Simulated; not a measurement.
# C4Pr2Si4, r2SCAN: a self-consistent calculation at fixed positions

Program: an electronic-structure code (development build), plane waves with its own PAW datasets. The cell is a known structure type with other elements put in, then strained and with its atoms displaced. It was generated, and needn't be a real material.

## Input

Lengths are in Å, energies in eV and positions fractional. Keys for the starting density, mixing and convergence are left out.

```yaml
crystal:
  lattice:
    - [5.807762, 0.036353, -0.076341]
    - [0.036353, 5.91839, -0.017069]
    - [-0.054119, -0.0121, 4.003039]
  atoms:
    - { symbol: C, position: [0.180258, 0.668659, 0.475302] }
    - { symbol: C, position: [0.325454, 0.184435, 0.504373] }
    - { symbol: C, position: [0.810022, 0.360345, 0.513054] }
    - { symbol: C, position: [0.663715, 0.859846, 0.51286] }
    - { symbol: Pr, position: [0.989858, 0.979073, 0.99798] }
    - { symbol: Pr, position: [0.515021, 0.484287, 0.995294] }
    - { symbol: Si, position: [0.389431, 0.828375, 0.496453] }
    - { symbol: Si, position: [0.11387, 0.338368, 0.510973] }
    - { symbol: Si, position: [0.661266, 0.135163, 0.463225] }
    - { symbol: Si, position: [0.866029, 0.651388, 0.465071] }
kpoints:
  mp_grid: { grid: [3, 3, 5], shift: [0.5, 0.0, 0.5] }
magnetization:
  spin_polarized: false
scf:
  occupations: { method: fermi_dirac }
  lower_state_search: standard
hamiltonian:
  pseudopotentials: { kind: paw }
  xc: r2scan
total_charge: -2
basis:
  ecutwfc: 500
```

## Result

- Free energy: -17424.9877 eV per cell, -1742.4988 eV per atom (its zero depends on the PAW datasets)
- Energy extrapolated to zero smearing: -17424.7318 eV per cell
- Valence electrons: 60
- k-points at the start of the run: 23
- Spin: not polarised

Electrons near each atom are the smooth valence density's integral over a sphere (radii in Å: C 1.06, Pr 1.40, Si 1.40). The spheres may overlap, only waves up to 11 Å⁻¹ are summed, and the values aren't ionic charges.

| Atom | Electrons |
|---|---|
| C 1 | 4.39 |
| C 2 | 4.28 |
| C 3 | 4.55 |
| C 4 | 4.70 |
| Pr 5 | 10.80 |
| Pr 6 | 10.75 |
| Si 7 | 5.52 |
| Si 8 | 5.35 |
| Si 9 | 5.51 |
| Si 10 | 5.24 |

Long-wave Fourier components of the smooth valence density, as its integral over the cell times exp(-iG·r), in electrons:

| h k l | d, Å | Re | Im |
|---|---|---|---|
| 0 1 0 | 5.918 | -0.25 | 0.46 |
| 1 0 0 | 5.806 | -0.27 | 2.46 |
| 1 1 0 | 4.170 | 10.2 | 1.70 |
| 1 -1 0 | 4.119 | 9.74 | -1.22 |
| 0 0 1 | 4.002 | -3.97 | -0.38 |
| 1 0 -1 | 3.337 | 0.48 | 1.00 |
| 0 1 -1 | 3.324 | -0.41 | 0.22 |
| 0 1 1 | 3.306 | 0.71 | 0.25 |
| 1 0 1 | 3.255 | 0.28 | 0.41 |
| 0 2 0 | 2.959 | 5.23 | 3.20 |
| 1 1 -1 | 2.921 | 13.6 | 1.12 |
| 2 0 0 | 2.903 | 4.42 | -0.59 |
| 1 -1 -1 | 2.892 | 14.5 | -2.59 |
| 1 1 1 | 2.855 | 14.5 | 0.87 |

This state isn't known to be the ground state.
